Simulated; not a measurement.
# Au2YbSn2, r2SCAN: a self-consistent calculation at fixed positions

Program: an electronic-structure code (development build), plane waves with its own PAW datasets. The cell is a known structure type with other elements put in, at an estimated volume. It was generated, and needn't be a real material.

## Input

Lengths are in Å, energies in eV and positions fractional. Keys for the starting density, mixing and convergence are left out.

```yaml
crystal:
  lattice:
    - [0.0, 4.584705, 0.0]
    - [4.584705, 0.0, 0.0]
    - [2.292353, 2.292353, -5.373955]
  atoms:
    - { symbol: Au, position: [0.75, 0.25, 0.5] }
    - { symbol: Au, position: [0.25, 0.75, 0.5] }
    - { symbol: Yb, position: [0.0, 0.0, 0.0] }
    - { symbol: Sn, position: [0.375, 0.375, 0.25] }
    - { symbol: Sn, position: [0.625, 0.625, 0.75] }
kpoints:
  mp_grid: { grid: [4, 4, 4], shift: [0.0, 0.0, 0.5] }
magnetization:
  spin_polarized: false
scf:
  occupations: { method: fermi_dirac }
  lower_state_search: standard
hamiltonian:
  pseudopotentials: { kind: paw }
  xc: r2scan
basis:
  ecutwfc: 500
```

## Result

- Free energy: -52212.0563 eV per cell, -10442.4113 eV per atom (its zero depends on the PAW datasets)
- Energy extrapolated to zero smearing: -52212.0035 eV per cell
- Valence electrons: 90
- k-points at the start of the run: 11
- Spin: not polarised

Electrons near each atom are the smooth valence density's integral over a sphere (radii in Å: Au 1.40, Yb 1.40, Sn 1.40). The spheres may overlap, only waves up to 11 Å⁻¹ are summed, and the values aren't ionic charges.

| Atom | Electrons |
|---|---|
| Au 1 | 18.04 |
| Au 2 | 18.04 |
| Yb 3 | 21.91 |
| Sn 4 | 12.52 |
| Sn 5 | 12.52 |

Long-wave Fourier components of the smooth valence density, as its integral over the cell times exp(-iG·r), in electrons:

| h k l | d, Å | Re | Im |
|---|---|---|---|
| 0 0 1 | 5.374 | -11.6 | 0.00 |
| 0 1 0 | 4.217 | 4.62 | 0.00 |
| 0 1 1 | 4.217 | 4.62 | 0.00 |
| 1 0 0 | 4.217 | 4.62 | 0.00 |
| 1 0 1 | 4.217 | 4.62 | 0.00 |
| 1 -1 0 | 3.242 | 9.45 | 0.00 |
| 1 1 1 | 3.242 | 9.45 | 0.00 |
| 0 1 2 | 2.823 | 26.7 | 0.00 |
| 0 1 -1 | 2.823 | 26.7 | 0.00 |
| 1 0 2 | 2.823 | 26.7 | 0.00 |
| 1 0 -1 | 2.823 | 26.7 | 0.00 |
| 1 1 0 | 2.776 | 37.5 | 0.00 |
| 1 1 2 | 2.776 | 37.5 | 0.00 |
| 1 -1 1 | 2.776 | 37.5 | 0.00 |

This state isn't known to be the ground state.
